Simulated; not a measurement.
# Al7Ni7, PBE: a self-consistent calculation at fixed positions

Program: an electronic-structure code (development build), plane waves with its own PAW datasets. The cell is a slab in vacuum. It was generated, and needn't be a real material.

## Input

Lengths are in Å, energies in eV and positions fractional. Keys for the starting density, mixing and convergence are left out.

```yaml
crystal:
  lattice:
    - [2.981833, 0.0, 0.0]
    - [0.039851, -2.982909, 0.0]
    - [0.0, 0.0, 28.892312]
  atoms:
    - { symbol: Al, position: [0.896706, 0.99882, 0.068107] }
    - { symbol: Al, position: [0.112374, 0.05118, 0.173433] }
    - { symbol: Al, position: [0.916886, 0.094221, 0.290468] }
    - { symbol: Al, position: [0.038056, 0.037518, 0.388314] }
    - { symbol: Al, position: [0.084239, 0.061375, 0.486659] }
    - { symbol: Al, position: [0.95776, 0.117316, 0.585458] }
    - { symbol: Al, position: [0.934821, 0.260871, 0.682879] }
    - { symbol: Ni, position: [0.498856, 0.408642, 0.025005] }
    - { symbol: Ni, position: [0.506448, 0.533715, 0.122313] }
    - { symbol: Ni, position: [0.481969, 0.620089, 0.235364] }
    - { symbol: Ni, position: [0.431589, 0.578223, 0.323636] }
    - { symbol: Ni, position: [0.53722, 0.591955, 0.434355] }
    - { symbol: Ni, position: [0.458386, 0.719886, 0.545575] }
    - { symbol: Ni, position: [0.396827, 0.677652, 0.65564] }
kpoints:
  mp_grid: { grid: [6, 6, 1], shift: [0.5, 0.5, 0.0] }
magnetization:
  spin_polarized: false
scf:
  occupations: { method: fermi_dirac }
  lower_state_search: "off"
hamiltonian:
  pseudopotentials: { kind: paw }
  xc: pbe
basis:
  ecutwfc: 420
```

## Result

- Free energy: -44643.5078 eV per cell, -3188.8220 eV per atom (its zero depends on the PAW datasets)
- Energy extrapolated to zero smearing: -44643.3924 eV per cell
- Valence electrons: 147
- k-points at the start of the run: 18
- Spin: not polarised

Electrons near each atom are the smooth valence density's integral over a sphere (radii in Å: Al 1.40, Ni 1.38). The spheres may overlap, only waves up to 11 Å⁻¹ are summed, and the values aren't ionic charges.

| Atom | Electrons |
|---|---|
| Al 1 | 2.55 |
| Al 2 | 2.17 |
| Al 3 | 2.65 |
| Al 4 | 2.29 |
| Al 5 | 2.30 |
| Al 6 | 2.44 |
| Al 7 | 2.74 |
| Ni 8 | 17.56 |
| Ni 9 | 17.77 |
| Ni 10 | 17.63 |
| Ni 11 | 18.02 |
| Ni 12 | 17.87 |
| Ni 13 | 17.98 |
| Ni 14 | 18.06 |

Long-wave Fourier components of the smooth valence density, as its integral over the cell times exp(-iG·r), in electrons:

| h k l | d, Å | Re | Im |
|---|---|---|---|
| 0 0 1 | 28.892 | -25.0 | -41.1 |
| 0 0 2 | 14.446 | 10.2 | -29.7 |
| 0 0 3 | 9.631 | 17.6 | -1.89 |
| 0 0 4 | 7.223 | -0.02 | -8.32 |
| 0 0 5 | 5.779 | -4.78 | -20.3 |
| 0 0 6 | 4.815 | 9.33 | -0.28 |
| 0 0 7 | 4.128 | 14.4 | 13.1 |
| 0 0 8 | 3.611 | -8.48 | -23.3 |
| 0 0 9 | 3.210 | 68.7 | -1.69 |
| 0 1 0 | 2.983 | -63.8 | 42.9 |
| 1 0 0 | 2.982 | -87.4 | -15.2 |
| 0 1 1 | 2.967 | 4.24 | -3.76 |
| 0 1 -1 | 2.967 | -5.62 | -62.2 |
| 1 0 1 | 2.966 | 13.6 | 36.1 |

This state isn't known to be the ground state.
